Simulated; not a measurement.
# Li24Sb8, a composed functional: a self-consistent calculation at fixed positions

Program: an electronic-structure code (development build), plane waves with its own PAW datasets. The cell is a crystal's, with a point defect. It was generated, and needn't be a real material.

## Input

Lengths are in Å, energies in eV and positions fractional. Keys for the starting density, mixing and convergence are left out.

```yaml
crystal:
  lattice:
    - [-0.053477, 6.746329, 6.754379]
    - [6.874517, 0.134466, 6.566436]
    - [6.631827, 6.315695, 0.377157]
  atoms:
    - { symbol: Li, position: [0.099464, 0.12697, 0.137114] }
    - { symbol: Li, position: [0.114169, 0.120706, 0.619645] }
    - { symbol: Li, position: [0.129897, 0.619405, 0.099488] }
    - { symbol: Li, position: [0.131058, 0.635737, 0.619006] }
    - { symbol: Li, position: [0.624386, 0.146865, 0.119114] }
    - { symbol: Li, position: [0.590087, 0.154812, 0.623448] }
    - { symbol: Li, position: [0.615051, 0.614863, 0.125032] }
    - { symbol: Li, position: [0.664819, 0.589381, 0.617188] }
    - { symbol: Li, position: [0.389602, 0.37317, 0.323724] }
    - { symbol: Li, position: [0.392163, 0.374207, 0.862922] }
    - { symbol: Li, position: [0.37364, 0.884637, 0.333982] }
    - { symbol: Li, position: [0.39075, 0.874162, 0.849148] }
    - { symbol: Li, position: [0.880019, 0.391855, 0.360813] }
    - { symbol: Li, position: [0.880679, 0.386018, 0.875738] }
    - { symbol: Li, position: [0.859591, 0.857718, 0.373881] }
    - { symbol: Li, position: [0.872152, 0.87075, 0.853197] }
    - { symbol: Sb, position: [0.026472, 0.96909, 0.011204] }
    - { symbol: Sb, position: [0.037814, 0.002093, 0.470493] }
    - { symbol: Sb, position: [0.000803, 0.481956, 0.020064] }
    - { symbol: Sb, position: [0.01248, 0.458283, 0.535033] }
    - { symbol: Sb, position: [0.486701, 0.00539, 0.016185] }
    - { symbol: Sb, position: [0.507469, 0.996978, 0.490999] }
    - { symbol: Sb, position: [0.509337, 0.496025, 0.988762] }
    - { symbol: Li, position: [0.49786, 0.510634, 0.501056] }
    - { symbol: Li, position: [0.263759, 0.257983, 0.245918] }
    - { symbol: Li, position: [0.241149, 0.281979, 0.726494] }
    - { symbol: Sb, position: [0.224988, 0.73974, 0.269579] }
    - { symbol: Li, position: [0.245976, 0.781909, 0.699252] }
    - { symbol: Li, position: [0.760464, 0.254162, 0.21586] }
    - { symbol: Li, position: [0.750753, 0.251312, 0.731961] }
    - { symbol: Li, position: [0.7101, 0.754334, 0.271845] }
    - { symbol: Li, position: [0.765063, 0.732419, 0.741787] }
kpoints:
  mp_grid: { grid: [3, 3, 3], shift: [0.0, 0.0, 0.5] }
magnetization:
  spin_polarized: false
scf:
  occupations: { method: fermi_dirac }
  lower_state_search: "off"
hamiltonian:
  pseudopotentials: { kind: paw }
  xc: { exchange: rpw86, correlation: pbe }
basis:
  ecutwfc: 420
```

## Result

- Free energy: -57237.1480 eV per cell, -1788.6609 eV per atom (its zero depends on the PAW datasets)
- Energy extrapolated to zero smearing: -57237.0327 eV per cell
- Valence electrons: 192
- k-points at the start of the run: 14
- Spin: not polarised

Electrons near each atom are the smooth valence density's integral over a sphere (radii in Å: Li 1.40, Sb 1.40). The spheres may overlap, only waves up to 11 Å⁻¹ are summed, and the values aren't ionic charges.

| Atom | Electrons |
|---|---|
| Li 1 | 2.97 |
| Li 2 | 2.84 |
| Li 3 | 2.75 |
| Li 4 | 2.87 |
| Li 5 | 2.81 |
| Li 6 | 2.61 |
| Li 7 | 2.65 |
| Li 8 | 2.78 |
| Li 9 | 2.92 |
| Li 10 | 2.69 |
| Li 11 | 3.10 |
| Li 12 | 2.77 |
| Li 13 | 2.82 |
| Li 14 | 2.87 |
| Li 15 | 2.77 |
| Li 16 | 2.62 |
| Sb 17 | 13.22 |
| Sb 18 | 13.26 |
| Sb 19 | 13.25 |
| Sb 20 | 13.25 |
| Sb 21 | 13.23 |
| Sb 22 | 13.23 |
| Sb 23 | 13.28 |
| Li 24 | 2.65 |
| Li 25 | 2.58 |
| Li 26 | 2.57 |
| Sb 27 | 13.16 |
| Li 28 | 2.58 |
| Li 29 | 2.56 |
| Li 30 | 2.58 |
| Li 31 | 2.55 |
| Li 32 | 2.50 |

Long-wave Fourier components of the smooth valence density, as its integral over the cell times exp(-iG·r), in electrons:

| h k l | d, Å | Re | Im |
|---|---|---|---|
| 1 0 0 | 7.844 | 12.0 | -16.5 |
| 1 1 1 | 7.762 | 12.2 | -8.75 |
| 0 1 0 | 7.527 | 8.35 | 7.18 |
| 0 0 1 | 7.172 | 8.65 | -14.6 |
| 0 1 1 | 6.772 | -0.96 | -6.56 |
| 1 1 0 | 6.451 | -0.04 | -5.41 |
| 1 0 1 | 6.440 | -22.2 | 1.57 |
| 1 -1 0 | 4.780 | -19.7 | -6.27 |
| 2 1 1 | 4.773 | -18.9 | -1.08 |
| 1 2 1 | 4.746 | 0.05 | 2.79 |
| 1 0 -1 | 4.599 | 0.73 | 3.80 |
| 1 1 2 | 4.562 | -17.8 | 3.59 |
| 0 1 -1 | 4.369 | -19.6 | 6.00 |
| 0 2 1 | 4.101 | 8.99 | 7.61 |

This state isn't known to be the ground state.
